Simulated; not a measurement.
# SmBr3, r2SCAN: a self-consistent calculation at fixed positions

Program: an electronic-structure code (development build), plane waves with its own PAW datasets. The cell is a known structure type with other elements put in, at an estimated volume. It was generated, and needn't be a real material.

## Input

Lengths are in Å, energies in eV and positions fractional. Keys for the starting density, mixing and convergence are left out.

```yaml
crystal:
  lattice:
    - [4.982136, 0.0, 0.0]
    - [0.0, 4.982136, 0.0]
    - [0.0, 0.0, 4.982136]
  atoms:
    - { symbol: Sm, position: [0.0, 0.0, 0.0] }
    - { symbol: Br, position: [0.0, 0.5, 0.5] }
    - { symbol: Br, position: [0.5, 0.0, 0.5] }
    - { symbol: Br, position: [0.5, 0.5, 0.0] }
kpoints:
  mp_grid: { grid: [4, 4, 4], shift: [0.0, 0.0, 0.0] }
magnetization:
  spin_polarized: false
scf:
  occupations: { method: fermi_dirac }
  lower_state_search: standard
hamiltonian:
  pseudopotentials: { kind: paw }
  xc: r2scan
basis:
  ecutwfc: 500
```

## Result

- Free energy: -16637.4833 eV per cell, -4159.3708 eV per atom (its zero depends on the PAW datasets)
- Energy extrapolated to zero smearing: -16637.3501 eV per cell
- Valence electrons: 37
- k-points at the start of the run: 36 (the crystal's symmetry wasn't imposed)
- Spin: not polarised

Electrons near each atom are the smooth valence density's integral over a sphere (radii in Å: Sm 1.40, Br 1.40). The spheres may overlap, only waves up to 11 Å⁻¹ are summed, and the values aren't ionic charges.

| Atom | Electrons |
|---|---|
| Sm 1 | 13.39 |
| Br 2 | 6.03 |
| Br 3 | 6.03 |
| Br 4 | 6.03 |

Long-wave Fourier components of the smooth valence density, as its integral over the cell times exp(-iG·r), in electrons:

| h k l | d, Å | Re | Im |
|---|---|---|---|
| 0 0 1 | 4.982 | 6.76 | 0.00 |
| 0 1 0 | 4.982 | 6.76 | 0.00 |
| 1 0 0 | 4.982 | 6.76 | 0.00 |
| 0 1 1 | 3.523 | 6.14 | 0.00 |
| 0 1 -1 | 3.523 | 6.14 | 0.00 |
| 1 0 1 | 3.523 | 6.14 | 0.00 |
| 1 0 -1 | 3.523 | 6.14 | 0.00 |
| 1 1 0 | 3.523 | 6.14 | 0.00 |
| 1 -1 0 | 3.523 | 6.14 | 0.00 |
| 1 1 1 | 2.876 | 16.3 | 0.00 |
| 1 1 -1 | 2.876 | 16.3 | 0.00 |
| 1 -1 1 | 2.876 | 16.3 | 0.00 |
| 1 -1 -1 | 2.876 | 16.3 | 0.00 |
| 0 0 2 | 2.491 | 12.7 | 0.00 |

This state isn't known to be the ground state.
